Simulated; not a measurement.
# Fe2O6Ba2, r2SCAN +U: a self-consistent calculation at fixed positions

Program: an electronic-structure code (development build), plane waves with its own PAW datasets. The cell matches entry 4124844 of the Crystallography Open Database, at 1.043 times its volume per atom.

## Input

Lengths are in Å, energies in eV and positions fractional. Keys for the starting density, mixing and convergence are left out.

```yaml
crystal:
  lattice:
    - [4.07719693, 4.07719693, 0.0]
    - [0.0, 4.07719693, 4.07719693]
    - [4.07719693, 0.0, 4.07719693]
  atoms:
    - { symbol: Fe, position: [0.25, 0.25, 0.25], spin: 4.0 }
    - { symbol: Fe, position: [0.75, 0.75, 0.75], spin: 4.0 }
    - { symbol: O, position: [0.0, 0.5, 0.5] }
    - { symbol: O, position: [0.5, 0.0, 0.0] }
    - { symbol: O, position: [0.0, 0.5, 0.0] }
    - { symbol: O, position: [0.5, 0.0, 0.5] }
    - { symbol: O, position: [0.0, 0.0, 0.5] }
    - { symbol: O, position: [0.5, 0.5, 0.0] }
    - { symbol: Ba, position: [0.0, 0.0, 0.0] }
    - { symbol: Ba, position: [0.5, 0.5, 0.5] }
kpoints:
  mp_grid: { grid: [4, 4, 4], shift: [0.0, 0.0, 0.0] }
magnetization:
  spin_polarized: true
scf:
  occupations: { method: fermi_dirac, width: 0.0203 }
hamiltonian:
  pseudopotentials: { kind: paw }
  xc: r2scan
  hubbard:
    projectors: all-electron-ortho-atomic
    sites: [{ species: Fe, l: d, u_eff: 2.37 }]
basis:
  ecutwfc: 500
```

## Result

- Free energy: -24315.4846 eV per cell, -2431.5485 eV per atom (its zero depends on the PAW datasets)
- Energy extrapolated to zero smearing: -24315.4819 eV per cell
- Valence electrons: 88
- k-points at the start of the run: 8
- Spin: collinear
- Total spin moment of the cell: about 8.4 μB

Electrons near each atom are the smooth valence density's integral over a sphere (radii in Å: Fe 1.40, O 0.95, Ba 1.40). The spheres may overlap, only waves up to 11 Å⁻¹ are summed, and the values aren't ionic charges. The spin moments are the program's own, from other spheres that don't overlap.

| Atom | Electrons | Spin moment, μB |
|---|---|---|
| Fe 1 | 15.57 | 3.73 |
| Fe 2 | 15.57 | 3.73 |
| O 3 | 5.63 | 0.06 |
| O 4 | 5.63 | 0.06 |
| O 5 | 5.63 | 0.06 |
| O 6 | 5.63 | 0.06 |
| O 7 | 5.63 | 0.06 |
| O 8 | 5.63 | 0.06 |
| Ba 9 | 7.40 | 0.00 |
| Ba 10 | 7.40 | 0.00 |

Long-wave Fourier components of the smooth valence density, as its integral over the cell times exp(-iG·r), in electrons:

| h k l | d, Å | Re | Im |
|---|---|---|---|
| 0 1 1 | 4.077 | -25.1 | 0.00 |
| 1 0 1 | 4.077 | -25.1 | 0.00 |
| 1 1 0 | 4.077 | -25.1 | 0.00 |
| 1 2 1 | 2.883 | 19.2 | 0.00 |
| 2 1 1 | 2.883 | 19.2 | 0.00 |
| 0 1 -1 | 2.883 | 19.2 | 0.00 |
| 1 0 -1 | 2.883 | 19.2 | 0.00 |
| 1 1 2 | 2.883 | 19.2 | 0.00 |
| 1 -1 0 | 2.883 | 19.2 | 0.00 |
| 0 0 2 | 2.354 | 6.85 | 0.00 |
| 0 2 0 | 2.354 | 6.85 | 0.00 |
| 2 0 0 | 2.354 | 6.85 | 0.00 |
| 2 2 2 | 2.354 | 6.85 | 0.00 |
| 0 2 2 | 2.039 | 37.5 | 0.00 |

This state isn't known to be the ground state.
